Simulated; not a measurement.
# Nb2S8Ag2Rb4, PBE +U: a self-consistent calculation at fixed positions

Program: an electronic-structure code (development build), plane waves with its own PAW datasets. The cell is a slab in vacuum. It was generated, and needn't be a real material.

## Input

Lengths are in Å, energies in eV and positions fractional. Keys for the starting density, mixing and convergence are left out.

```yaml
crystal:
  lattice:
    - [11.74603, 0.0, 0.0]
    - [-1.409629, -5.557064, 0.0]
    - [0.0, 0.0, 13.597461]
  atoms:
    - { symbol: Nb, position: [0.249008, 0.30803, 0.294386] }
    - { symbol: Nb, position: [0.745674, 0.326187, 0.041165] }
    - { symbol: S, position: [0.365562, 0.572985, 0.194943] }
    - { symbol: S, position: [0.360501, 0.169146, 0.396711] }
    - { symbol: S, position: [0.14375, 0.452297, 0.390846] }
    - { symbol: S, position: [0.14024, 0.050186, 0.188156] }
    - { symbol: S, position: [0.637557, 0.034445, 0.144706] }
    - { symbol: S, position: [0.623918, 0.989872, 0.426894] }
    - { symbol: S, position: [0.859908, 0.66719, 0.426112] }
    - { symbol: S, position: [0.876612, 0.607434, 0.151884] }
    - { symbol: Ag, position: [0.252009, 0.828177, 0.289738] }
    - { symbol: Ag, position: [0.751034, 0.808667, 0.046073] }
    - { symbol: Rb, position: [0.372654, 0.143407, 0.050442] }
    - { symbol: Rb, position: [0.112814, 0.521616, 0.046167] }
    - { symbol: Rb, position: [0.622382, 0.518127, 0.291856] }
    - { symbol: Rb, position: [0.884387, 0.143615, 0.290963] }
kpoints:
  mp_grid: { grid: [2, 3, 1], shift: [0.5, 0.5, 0.0] }
magnetization:
  spin_polarized: false
scf:
  occupations: { method: fermi_dirac }
  lower_state_search: "off"
hamiltonian:
  pseudopotentials: { kind: paw }
  xc: pbe
  hubbard:
    projectors: all-electron-ortho-atomic
    sites: [{ species: Nb, l: d, u_eff: 3.6 }]
basis:
  ecutwfc: 420
```

## Result

- Free energy: -44566.6825 eV per cell, -2785.4177 eV per atom (its zero depends on the PAW datasets)
- Energy extrapolated to zero smearing: -44566.4437 eV per cell
- Valence electrons: 148
- k-points at the start of the run: 3
- Spin: not polarised

Electrons near each atom are the smooth valence density's integral over a sphere (radii in Å: Nb 1.40, S 1.32, Ag 1.40, Rb 1.40). The spheres may overlap, only waves up to 11 Å⁻¹ are summed, and the values aren't ionic charges.

| Atom | Electrons |
|---|---|
| Nb 1 | 12.12 |
| Nb 2 | 11.20 |
| S 3 | 5.48 |
| S 4 | 5.41 |
| S 5 | 5.52 |
| S 6 | 5.52 |
| S 7 | 5.35 |
| S 8 | 4.87 |
| S 9 | 4.89 |
| S 10 | 5.26 |
| Ag 11 | 18.17 |
| Ag 12 | 18.08 |
| Rb 13 | 7.45 |
| Rb 14 | 7.45 |
| Rb 15 | 7.47 |
| Rb 16 | 7.47 |

Eigenvalues of the Hubbard occupation matrices (for one spin):

- Nb 1 4d: 0.35 0.38 0.43 0.43 0.49
- Nb 2 4d: 0.07 0.23 0.37 0.39 0.89

Long-wave Fourier components of the smooth valence density, as its integral over the cell times exp(-iG·r), in electrons:

| h k l | d, Å | Re | Im |
|---|---|---|---|
| 0 0 1 | 13.598 | 24.7 | -92.8 |
| 1 0 0 | 11.385 | 0.05 | -0.59 |
| 1 0 1 | 8.729 | -15.6 | 24.4 |
| 1 0 -1 | 8.729 | 17.7 | 24.6 |
| 0 0 2 | 6.799 | -3.30 | -1.05 |
| 1 0 2 | 5.837 | 20.9 | 36.5 |
| 1 0 -2 | 5.837 | -21.5 | 37.8 |
| 2 0 0 | 5.693 | -57.6 | 0.09 |
| 1 -1 0 | 5.562 | 1.29 | -4.08 |
| 0 1 0 | 5.557 | 1.68 | 3.90 |
| 2 0 1 | 5.251 | -16.2 | 34.5 |
| 2 0 -1 | 5.251 | -17.3 | -35.8 |
| 1 -1 1 | 5.148 | 0.31 | -2.33 |
| 1 -1 -1 | 5.148 | 4.00 | 0.09 |

This state isn't known to be the ground state.
